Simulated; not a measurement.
# S8Mg2Sc4, PBE: a self-consistent calculation at fixed positions

Program: an electronic-structure code (development build), plane waves with its own PAW datasets. The cell is disordered. It was generated, and needn't be a real material.

## Input

Lengths are in Å, energies in eV and positions fractional. Keys for the starting density, mixing and convergence are left out.

```yaml
crystal:
  lattice:
    - [6.361081, -0.603999, 0.817418]
    - [0.737821, 6.537219, -1.367146]
    - [0.029466, 0.942351, 7.244601]
  atoms:
    - { symbol: S, position: [0.478989, 0.149556, 0.700958] }
    - { symbol: S, position: [0.686018, 0.758759, 0.552723] }
    - { symbol: S, position: [0.317849, 0.795349, 0.305529] }
    - { symbol: S, position: [0.4206, 0.150128, 0.37106] }
    - { symbol: S, position: [0.989797, 0.587749, 0.365642] }
    - { symbol: S, position: [0.912075, 0.015359, 0.688954] }
    - { symbol: S, position: [0.042853, 0.236503, 0.439346] }
    - { symbol: S, position: [0.680471, 0.246358, 0.103081] }
    - { symbol: Mg, position: [0.12106, 0.659611, 0.008778] }
    - { symbol: Mg, position: [0.855907, 0.941034, 0.256039] }
    - { symbol: Sc, position: [0.31176, 0.524112, 0.604548] }
    - { symbol: Sc, position: [0.809944, 0.43681, 0.762636] }
    - { symbol: Sc, position: [0.203316, 0.205219, 0.0485] }
    - { symbol: Sc, position: [0.566888, 0.850738, 0.947137] }
kpoints:
  mp_grid: { grid: [3, 3, 3], shift: [0.5, 0.0, 0.0] }
magnetization:
  spin_polarized: false
scf:
  occupations: { method: fermi_dirac }
  lower_state_search: "off"
hamiltonian:
  pseudopotentials: { kind: paw }
  xc: pbe
basis:
  ecutwfc: 420
```

## Result

- Free energy: -19610.3776 eV per cell, -1400.7413 eV per atom (its zero depends on the PAW datasets)
- Energy extrapolated to zero smearing: -19610.1823 eV per cell
- Valence electrons: 112
- k-points at the start of the run: 14
- Spin: not polarised

Electrons near each atom are the smooth valence density's integral over a sphere (radii in Å: S 1.32, Mg 1.40, Sc 1.40). The spheres may overlap, only waves up to 11 Å⁻¹ are summed, and the values aren't ionic charges.

| Atom | Electrons |
|---|---|
| S 1 | 5.19 |
| S 2 | 5.25 |
| S 3 | 5.17 |
| S 4 | 5.19 |
| S 5 | 5.22 |
| S 6 | 5.15 |
| S 7 | 5.27 |
| S 8 | 5.17 |
| Mg 9 | 8.93 |
| Mg 10 | 8.87 |
| Sc 11 | 9.30 |
| Sc 12 | 9.30 |
| Sc 13 | 9.26 |
| Sc 14 | 9.33 |

Long-wave Fourier components of the smooth valence density, as its integral over the cell times exp(-iG·r), in electrons:

| h k l | d, Å | Re | Im |
|---|---|---|---|
| 0 0 1 | 7.234 | 2.44 | 0.12 |
| 0 1 0 | 6.700 | 2.65 | 0.94 |
| 1 0 0 | 6.397 | 4.62 | -1.04 |
| 0 1 -1 | 5.111 | 3.16 | 14.9 |
| 1 0 1 | 5.098 | -6.23 | -9.39 |
| 0 1 1 | 4.741 | 7.94 | -11.6 |
| 1 1 0 | 4.628 | -9.98 | 8.58 |
| 1 -1 0 | 4.626 | -3.78 | 9.42 |
| 1 0 -1 | 4.535 | 6.21 | 6.51 |
| 1 -1 1 | 4.165 | -9.00 | -6.76 |
| 1 1 1 | 3.958 | 3.19 | -2.81 |
| 1 1 -1 | 3.841 | -11.9 | -2.26 |
| 1 -1 -1 | 3.676 | -7.42 | 0.66 |
| 0 0 2 | 3.617 | 3.75 | -4.12 |

This state isn't known to be the ground state.
